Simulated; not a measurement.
# ORh2, PBEsol: a self-consistent calculation at fixed positions

Program: an electronic-structure code (development build), plane waves with its own PAW datasets. The cell is a known structure type with other elements put in, at an estimated volume. It was generated, and needn't be a real material.

## Input

Lengths are in Å, energies in eV and positions fractional. Keys for the starting density, mixing and convergence are left out.

```yaml
crystal:
  lattice:
    - [0.0, 2.39468144, 2.39468144]
    - [2.39468144, 0.0, 2.39468144]
    - [2.39468144, 2.39468144, 0.0]
  atoms:
    - { symbol: O, position: [0.0, 0.0, 0.0] }
    - { symbol: Rh, position: [0.25, 0.25, 0.25] }
    - { symbol: Rh, position: [0.75, 0.75, 0.75] }
kpoints:
  mp_grid: { grid: [6, 6, 6], shift: [0.0, 0.0, 0.0] }
magnetization:
  spin_polarized: false
scf:
  occupations: { method: gaussian, width: 0.1265 }
  lower_state_search: "off"
hamiltonian:
  pseudopotentials: { kind: paw }
  xc: pbesol
basis:
  ecutwfc: 420
```

## Result

- Free energy: -13230.8140 eV per cell, -4410.2713 eV per atom (its zero depends on the PAW datasets)
- Energy extrapolated to zero smearing: -13230.8021 eV per cell
- Valence electrons: 40
- k-points at the start of the run: 16
- Spin: not polarised

Electrons near each atom are the smooth valence density's integral over a sphere (radii in Å: O 0.95, Rh 1.40). The spheres may overlap, only waves up to 11 Å⁻¹ are summed, and the values aren't ionic charges.

| Atom | Electrons |
|---|---|
| O 1 | 5.90 |
| Rh 2 | 17.46 |
| Rh 3 | 17.46 |

Long-wave Fourier components of the smooth valence density, as its integral over the cell times exp(-iG·r), in electrons:

| h k l | d, Å | Re | Im |
|---|---|---|---|
| 0 0 1 | 2.765 | 4.01 | 0.00 |
| 0 1 0 | 2.765 | 4.01 | 0.00 |
| 1 0 0 | 2.765 | 4.01 | 0.00 |
| 1 1 1 | 2.765 | 4.01 | 0.00 |
| 0 1 1 | 2.395 | -13.5 | 0.00 |
| 1 0 1 | 2.395 | -13.5 | 0.00 |
| 1 1 0 | 2.395 | -13.5 | 0.00 |
| 0 1 -1 | 1.693 | 12.3 | 0.00 |
| 1 0 -1 | 1.693 | 12.3 | 0.00 |
| 1 1 2 | 1.693 | 12.3 | 0.00 |
| 1 2 1 | 1.693 | 12.3 | 0.00 |
| 1 -1 0 | 1.693 | 12.3 | 0.00 |
| 2 1 1 | 1.693 | 12.3 | 0.00 |
| 0 1 2 | 1.444 | 1.67 | 0.00 |

This state isn't known to be the ground state.
